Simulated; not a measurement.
# Ge2ThRu2, PBE: a self-consistent calculation at fixed positions

Program: an electronic-structure code (development build), plane waves with its own PAW datasets. The cell matches entry 1539361 of the Crystallography Open Database, at 1.020 times its volume per atom.

## Input

Lengths are in Å, energies in eV and positions fractional. Keys for the starting density, mixing and convergence are left out.

```yaml
crystal:
  lattice:
    - [0.0, 4.292984, 0.0]
    - [4.292984, 0.0, 0.0]
    - [2.146492, 2.146492, -5.004789]
  atoms:
    - { symbol: Ge, position: [0.375, 0.375, 0.25] }
    - { symbol: Ge, position: [0.625, 0.625, 0.75] }
    - { symbol: Th, position: [0.0, 0.0, 0.0] }
    - { symbol: Ru, position: [0.75, 0.25, 0.5] }
    - { symbol: Ru, position: [0.25, 0.75, 0.5] }
kpoints:
  mp_grid: { grid: [5, 5, 4], shift: [0.5, 0.5, 0.0] }
magnetization:
  spin_polarized: false
scf:
  occupations: { method: fermi_dirac }
  lower_state_search: "off"
hamiltonian:
  pseudopotentials: { kind: paw }
  xc: pbe
basis:
  ecutwfc: 420
```

## Result

- Free energy: -33584.3787 eV per cell, -6716.8757 eV per atom (its zero depends on the PAW datasets)
- Energy extrapolated to zero smearing: -33584.3332 eV per cell
- Valence electrons: 72
- k-points at the start of the run: 33
- Spin: not polarised

Electrons near each atom are the smooth valence density's integral over a sphere (radii in Å: Ge 1.40, Th 1.40, Ru 1.40). The spheres may overlap, only waves up to 11 Å⁻¹ are summed, and the values aren't ionic charges.

| Atom | Electrons |
|---|---|
| Ge 1 | 13.45 |
| Ge 2 | 13.45 |
| Th 3 | 8.47 |
| Ru 4 | 15.33 |
| Ru 5 | 15.33 |

Long-wave Fourier components of the smooth valence density, as its integral over the cell times exp(-iG·r), in electrons:

| h k l | d, Å | Re | Im |
|---|---|---|---|
| 0 0 1 | 5.005 | -18.8 | 0.00 |
| 0 1 0 | 3.945 | -9.68 | 0.00 |
| 0 1 1 | 3.945 | -9.68 | 0.00 |
| 1 0 0 | 3.945 | -9.68 | 0.00 |
| 1 0 1 | 3.945 | -9.68 | 0.00 |
| 1 1 1 | 3.036 | 3.74 | 0.00 |
| 1 -1 0 | 3.036 | 3.74 | 0.00 |
| 0 1 2 | 2.634 | 15.4 | 0.00 |
| 0 1 -1 | 2.634 | 15.4 | 0.00 |
| 1 0 2 | 2.634 | 15.4 | 0.00 |
| 1 0 -1 | 2.634 | 15.4 | 0.00 |
| 1 1 0 | 2.595 | 19.3 | 0.00 |
| 1 1 2 | 2.595 | 19.3 | 0.00 |
| 1 -1 1 | 2.595 | 19.3 | 0.00 |

This state isn't known to be the ground state.
